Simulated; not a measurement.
# CH4, PBE: a self-consistent calculation at fixed positions

Program: an electronic-structure code (development build), plane waves with its own PAW datasets. The system is an isolated atom, molecule or cluster in a periodic box.

## Input

Lengths are in Å, energies in eV and positions fractional. Keys for the starting density, mixing and convergence are left out.

```yaml
crystal:
  lattice:
    - [12.047114, 0.0, 0.0]
    - [0.0, 12.243479, 0.0]
    - [0.0, 0.0, 12.105695]
  atoms:
    - { symbol: C, position: [0.487141351, 0.502718418, 0.465573408] }
    - { symbol: H, position: [0.561150898, 0.518951529, 0.449326068] }
    - { symbol: H, position: [0.453768825, 0.431810703, 0.436725466] }
    - { symbol: H, position: [0.475079642, 0.497523779, 0.563274534] }
    - { symbol: H, position: [0.438849102, 0.568189297, 0.44732087] }
kpoints:
  mp_grid: { grid: [1, 1, 1], shift: [0.0, 0.0, 0.0] }
magnetization:
  spin_polarized: false
scf:
  occupations: { method: fixed }
  lower_state_search: "off"
hamiltonian:
  pseudopotentials: { kind: paw }
  xc: pbe
basis:
  ecutwfc: 420
```

## Result

- Free energy: -314.7235 eV per cell, -62.9447 eV per atom (its zero depends on the PAW datasets)
- Valence electrons: 8
- k-points at the start of the run: 1
- Spin: not polarised

Electrons near each atom are the smooth valence density's integral over a sphere (radii in Å: C 1.06, H 0.66). The spheres may overlap, only waves up to 11 Å⁻¹ are summed, and the values aren't ionic charges.

| Atom | Electrons |
|---|---|
| C 1 | 4.84 |
| H 2 | 1.10 |
| H 3 | 0.96 |
| H 4 | 0.76 |
| H 5 | 0.97 |

Long-wave Fourier components of the smooth valence density, as its integral over the cell times exp(-iG·r), in electrons:

| h k l | d, Å | Re | Im |
|---|---|---|---|
| 0 1 0 | 12.243 | -7.60 | 0.16 |
| 0 0 1 | 12.106 | -7.42 | -1.45 |
| 1 0 0 | 12.047 | -7.57 | -0.74 |
| 0 1 1 | 8.608 | 7.09 | 1.19 |
| 0 1 -1 | 8.608 | 7.02 | -1.51 |
| 1 1 0 | 8.587 | 7.19 | 0.53 |
| 1 -1 0 | 8.587 | 7.19 | 0.81 |
| 1 0 1 | 8.539 | 6.91 | 2.03 |
| 1 0 -1 | 8.539 | 7.14 | -0.68 |
| 1 1 1 | 7.004 | -6.61 | -1.73 |
| 1 1 -1 | 7.004 | -6.76 | 0.78 |
| 1 -1 1 | 7.004 | -6.55 | -2.02 |
| 1 -1 -1 | 7.004 | -6.80 | 0.51 |
| 0 2 0 | 6.122 | 6.52 | -0.30 |

This state isn't known to be the ground state.
